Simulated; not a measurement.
# RbP3Zn4, a composed functional: a self-consistent calculation at fixed positions

Program: an electronic-structure code (development build), plane waves with its own PAW datasets. The cell is a known structure type with other elements put in, at an estimated volume, with no exact symmetry. It was generated, and needn't be a real material.

## Input

Lengths are in Å, energies in eV and positions fractional. Keys for the starting density, mixing and convergence are left out.

```yaml
crystal:
  lattice:
    - [4.08573371, -0.06070908, 0.01708249]
    - [-0.06070908, 4.07345608, -0.03397657]
    - [0.04320444, -0.08593435, 10.68656009]
  atoms:
    - { symbol: Rb, position: [0.997855, 0.011064, 0.501842] }
    - { symbol: P, position: [0.495303, 0.493883, 0.280565] }
    - { symbol: P, position: [0.492775, 0.520538, 0.722932] }
    - { symbol: P, position: [0.995298, 0.006251, 0.003375] }
    - { symbol: Zn, position: [0.002815, 0.480943, 0.154636] }
    - { symbol: Zn, position: [0.504948, 0.993342, 0.152987] }
    - { symbol: Zn, position: [0.980807, 0.483212, 0.842165] }
    - { symbol: Zn, position: [0.500106, 0.997397, 0.846825] }
kpoints:
  mp_grid: { grid: [5, 5, 2], shift: [0.0, 0.5, 0.5] }
magnetization:
  spin_polarized: false
scf:
  occupations: { method: gaussian, width: 0.0124 }
  lower_state_search: "off"
hamiltonian:
  pseudopotentials: { kind: paw }
  xc: { exchange: slater, correlation: vwn5 }
basis:
  ecutwfc: 420
```

## Result

- Free energy: -18337.7112 eV per cell, -2292.2139 eV per atom (its zero depends on the PAW datasets)
- Energy extrapolated to zero smearing: -18337.7112 eV per cell
- Valence electrons: 72
- k-points at the start of the run: 25
- Spin: not polarised

Electrons near each atom are the smooth valence density's integral over a sphere (radii in Å: Rb 1.40, P 1.39, Zn 1.40). The spheres may overlap, only waves up to 11 Å⁻¹ are summed, and the values aren't ionic charges.

| Atom | Electrons |
|---|---|
| Rb 1 | 7.45 |
| P 2 | 4.47 |
| P 3 | 4.51 |
| P 4 | 4.54 |
| Zn 5 | 11.30 |
| Zn 6 | 11.29 |
| Zn 7 | 11.29 |
| Zn 8 | 11.31 |

Long-wave Fourier components of the smooth valence density, as its integral over the cell times exp(-iG·r), in electrons:

| h k l | d, Å | Re | Im |
|---|---|---|---|
| 0 0 1 | 10.685 | 20.8 | 0.14 |
| 0 0 2 | 5.343 | -11.9 | -0.32 |
| 1 0 0 | 4.084 | 2.50 | 1.24 |
| 0 1 0 | 4.072 | 2.69 | -1.85 |
| 0 1 -1 | 3.825 | -0.92 | -0.56 |
| 1 0 1 | 3.825 | -2.80 | 0.78 |
| 1 0 -1 | 3.805 | -1.17 | 0.71 |
| 0 1 1 | 3.784 | -1.63 | -0.74 |
| 0 0 3 | 3.562 | -35.6 | -0.64 |
| 0 1 -2 | 3.264 | 11.1 | 0.15 |
| 1 0 2 | 3.257 | 9.18 | -0.66 |
| 1 0 -2 | 3.232 | 10.8 | 0.27 |
| 0 1 2 | 3.213 | 11.2 | -0.16 |
| 1 -1 0 | 2.927 | -24.0 | 2.52 |

This state isn't known to be the ground state.
